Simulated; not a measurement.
# Sr2Se2O6, PBE: a self-consistent calculation at fixed positions

Program: an electronic-structure code (development build), plane waves with its own PAW datasets. The cell matches entry 2213989 of the Crystallography Open Database, at 1.036 times its volume per atom.

## Input

Lengths are in Å, energies in eV and positions fractional. Keys for the starting density, mixing and convergence are left out.

```yaml
crystal:
  lattice:
    - [6.646969, 0.0, 0.0]
    - [0.0, 5.538871, 0.0]
    - [-1.349223, 0.0, 4.300367]
  atoms:
    - { symbol: Sr, position: [0.7016, 0.25, 0.3473] }
    - { symbol: Sr, position: [0.2984, 0.75, 0.6527] }
    - { symbol: Se, position: [0.1566, 0.25, 0.0639] }
    - { symbol: Se, position: [0.8434, 0.75, 0.9361] }
    - { symbol: O, position: [0.1081, 0.25, 0.6735] }
    - { symbol: O, position: [0.8919, 0.75, 0.3265] }
    - { symbol: O, position: [0.3287, 0.4855, 0.1743] }
    - { symbol: O, position: [0.6713, 0.9855, 0.8257] }
    - { symbol: O, position: [0.6713, 0.5145, 0.8257] }
    - { symbol: O, position: [0.3287, 0.0145, 0.1743] }
kpoints:
  mp_grid: { grid: [3, 3, 4], shift: [0.0, 0.0, 0.0] }
magnetization:
  spin_polarized: false
scf:
  occupations: { method: fermi_dirac }
  lower_state_search: "off"
hamiltonian:
  pseudopotentials: { kind: paw }
  xc: pbe
basis:
  ecutwfc: 420
```

## Result

- Free energy: -21435.2392 eV per cell, -2143.5239 eV per atom (its zero depends on the PAW datasets)
- Energy extrapolated to zero smearing: -21435.2392 eV per cell
- Valence electrons: 88
- k-points at the start of the run: 14
- Spin: not polarised

Electrons near each atom are the smooth valence density's integral over a sphere (radii in Å: Sr 1.40, Se 1.40, O 0.95). The spheres may overlap, only waves up to 11 Å⁻¹ are summed, and the values aren't ionic charges.

| Atom | Electrons |
|---|---|
| Sr 1 | 7.98 |
| Sr 2 | 7.98 |
| Se 3 | 16.86 |
| Se 4 | 16.86 |
| O 5 | 5.75 |
| O 6 | 5.75 |
| O 7 | 5.76 |
| O 8 | 5.76 |
| O 9 | 5.76 |
| O 10 | 5.76 |

Long-wave Fourier components of the smooth valence density, as its integral over the cell times exp(-iG·r), in electrons:

| h k l | d, Å | Re | Im |
|---|---|---|---|
| 1 0 0 | 6.342 | 9.04 | 0.00 |
| 0 0 1 | 4.300 | 20.7 | 0.00 |
| 1 0 -1 | 4.189 | 15.5 | 0.00 |
| 1 1 0 | 4.172 | -17.0 | 0.00 |
| 1 -1 0 | 4.172 | 17.0 | 0.00 |
| 0 1 1 | 3.397 | -10.6 | 0.00 |
| 0 1 -1 | 3.397 | 10.6 | 0.00 |
| 1 1 -1 | 3.341 | -25.8 | 0.00 |
| 1 -1 -1 | 3.341 | 25.8 | 0.00 |
| 2 0 0 | 3.171 | -24.7 | 0.00 |
| 1 0 1 | 3.148 | -3.39 | 0.00 |
| 2 0 -1 | 3.020 | -17.6 | 0.00 |
| 0 2 0 | 2.769 | -20.4 | 0.00 |
| 2 1 0 | 2.752 | -30.3 | 0.00 |

This state isn't known to be the ground state.
